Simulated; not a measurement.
# Hg4Cu4S4Cl4, r2SCAN: a self-consistent calculation at fixed positions

Program: an electronic-structure code (development build), plane waves with its own PAW datasets. The cell is a crystal's, with a point defect. It was generated, and needn't be a real material.

## Input

Lengths are in Å, energies in eV and positions fractional. Keys for the starting density, mixing and convergence are left out.

```yaml
crystal:
  lattice:
    - [7.024896, 0.036227, 0.280405]
    - [0.066544, 12.592946, -0.121683]
    - [0.171714, -0.040567, 4.215056]
  atoms:
    - { symbol: Hg, position: [0.113494, 0.255544, 0.995787] }
    - { symbol: Hg, position: [0.894472, 0.734693, 0.004942] }
    - { symbol: Cu, position: [0.612085, 0.237677, 0.971209] }
    - { symbol: Hg, position: [0.394838, 0.756766, 0.981192] }
    - { symbol: S, position: [0.339702, 0.111013, 0.992913] }
    - { symbol: S, position: [0.656659, 0.891404, 0.998882] }
    - { symbol: S, position: [0.848593, 0.391321, 0.000289] }
    - { symbol: S, position: [0.158373, 0.611984, 0.999158] }
    - { symbol: Cu, position: [0.241893, 0.046721, 0.490459] }
    - { symbol: Cu, position: [0.767905, 0.951752, 0.482725] }
    - { symbol: Cu, position: [0.749044, 0.45315, 0.516111] }
    - { symbol: Hg, position: [0.256348, 0.544913, 0.517676] }
    - { symbol: Cl, position: [0.350084, 0.371233, 0.508432] }
    - { symbol: Cl, position: [0.662362, 0.622441, 0.493431] }
    - { symbol: Cl, position: [0.837331, 0.118392, 0.497217] }
    - { symbol: Cl, position: [0.14072, 0.88322, 0.474046] }
kpoints:
  mp_grid: { grid: [3, 2, 4], shift: [0.0, 0.0, 0.0] }
magnetization:
  spin_polarized: false
scf:
  occupations: { method: gaussian, width: 0.014 }
  lower_state_search: "off"
hamiltonian:
  pseudopotentials: { kind: paw }
  xc: r2scan
basis:
  ecutwfc: 500
```

## Result

- Free energy: -89798.1630 eV per cell, -5612.3852 eV per atom (its zero depends on the PAW datasets)
- Energy extrapolated to zero smearing: -89798.1629 eV per cell
- Valence electrons: 208
- k-points at the start of the run: 14
- Spin: not polarised

Electrons near each atom are the smooth valence density's integral over a sphere (radii in Å: Hg 1.40, Cu 1.40, S 1.32, Cl 1.28). The spheres may overlap, only waves up to 11 Å⁻¹ are summed, and the values aren't ionic charges.

| Atom | Electrons |
|---|---|
| Hg 1 | 18.53 |
| Hg 2 | 18.52 |
| Cu 3 | 18.03 |
| Hg 4 | 18.51 |
| S 5 | 5.35 |
| S 6 | 5.26 |
| S 7 | 5.31 |
| S 8 | 5.57 |
| Cu 9 | 18.50 |
| Cu 10 | 18.52 |
| Cu 11 | 18.49 |
| Hg 12 | 18.83 |
| Cl 13 | 6.29 |
| Cl 14 | 6.25 |
| Cl 15 | 6.25 |
| Cl 16 | 6.25 |

Long-wave Fourier components of the smooth valence density, as the integral over the cell of the density times exp(-iG·r), in electrons:

| h k l | d, Å | Re | Im |
|---|---|---|---|
| 0 1 0 | 12.591 | -0.47 | 0.47 |
| 1 0 0 | 7.007 | 2.58 | 0.30 |
| 0 2 0 | 6.295 | -6.39 | -2.75 |
| 1 1 0 | 6.153 | 0.50 | 0.36 |
| 1 -1 0 | 6.093 | 2.38 | -1.39 |
| 1 2 0 | 4.710 | -25.2 | 1.20 |
| 1 -2 0 | 4.656 | 31.1 | -0.05 |
| 0 0 1 | 4.204 | -5.90 | 4.68 |
| 0 3 0 | 4.197 | 1.26 | 0.62 |
| 0 1 -1 | 4.012 | -4.53 | 5.50 |
| 0 1 1 | 3.964 | 1.56 | -6.46 |
| 1 0 1 | 3.741 | -2.25 | -5.83 |
| 1 3 0 | 3.619 | 5.66 | -1.15 |
| 1 -1 1 | 3.597 | -20.1 | -3.63 |

This state isn't known to be the ground state.
